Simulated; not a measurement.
# YbHAu, HSE06: a self-consistent calculation at fixed positions

Program: an electronic-structure code (development build), plane waves with its own PAW datasets. The cell is a known structure type with other elements put in, then strained and with its atoms displaced. It was generated, and needn't be a real material.

## Input

Lengths are in Å, energies in eV and positions fractional. Keys for the starting density, mixing and convergence are left out.

```yaml
crystal:
  lattice:
    - [0.081655, 2.970741, 3.145492]
    - [2.942834, 0.073009, 3.154139]
    - [2.939167, 2.97572, 0.076676]
  atoms:
    - { symbol: Yb, position: [0.256026, 0.263197, 0.223047], spin: 1.0 }
    - { symbol: H, position: [0.47519, 0.498, 0.495727] }
    - { symbol: Au, position: [0.999175, 0.980237, 0.011374] }
kpoints:
  mp_grid: { grid: [3, 3, 3], shift: [0, 0, 0] }
magnetization:
  spin_polarized: true
scf:
  occupations: { method: fermi_dirac }
hamiltonian:
  pseudopotentials: { kind: paw }
  xc: hse06
basis:
  ecutwfc: 420
```

## Result

The hybrid ran on the mesh above. Its free energy and density were then corrected to a 5×5×5 mesh, by adding the change that a PBE run showed between the two meshes.

- Free energy: -26961.0452 eV per cell, -8987.0151 eV per atom (its zero depends on the PAW datasets)
- Valence electrons: 44
- k-points at the start of the run: 14
- Spin: collinear, with every site's spin moment under 0.01 μB

Electrons near each atom are the smooth valence density's integral over a sphere (radii in Å: Yb 1.40, H 0.66, Au 1.40). The spheres may overlap, only waves up to 11 Å⁻¹ are summed, and the values aren't ionic charges.

| Atom | Electrons |
|---|---|
| Yb 1 | 22.48 |
| H 2 | 0.59 |
| Au 3 | 18.19 |

Long-wave Fourier components of the smooth valence density, as its integral over the cell times exp(-iG·r), in electrons:

| h k l | d, Å | Re | Im |
|---|---|---|---|
| 1 1 1 | 3.528 | 11.6 | 18.6 |
| 0 1 0 | 3.414 | 10.7 | -16.1 |
| 0 0 1 | 3.413 | 15.2 | -18.4 |
| 1 0 0 | 3.400 | 11.5 | -17.8 |
| 1 1 0 | 3.110 | -3.93 | 3.76 |
| 1 0 1 | 2.935 | -3.95 | -2.77 |
| 0 1 1 | 2.899 | -4.05 | -0.77 |
| 2 1 1 | 2.159 | 21.5 | 0.83 |
| 1 2 1 | 2.151 | 21.3 | 1.11 |
| 0 1 -1 | 2.112 | 20.4 | -1.67 |
| 1 0 -1 | 2.091 | 20.4 | -1.94 |
| 1 1 2 | 2.090 | 20.4 | 2.73 |
| 1 -1 0 | 2.036 | 19.9 | -0.25 |
| 2 2 1 | 1.884 | 5.04 | -10.1 |

This state isn't known to be the ground state.
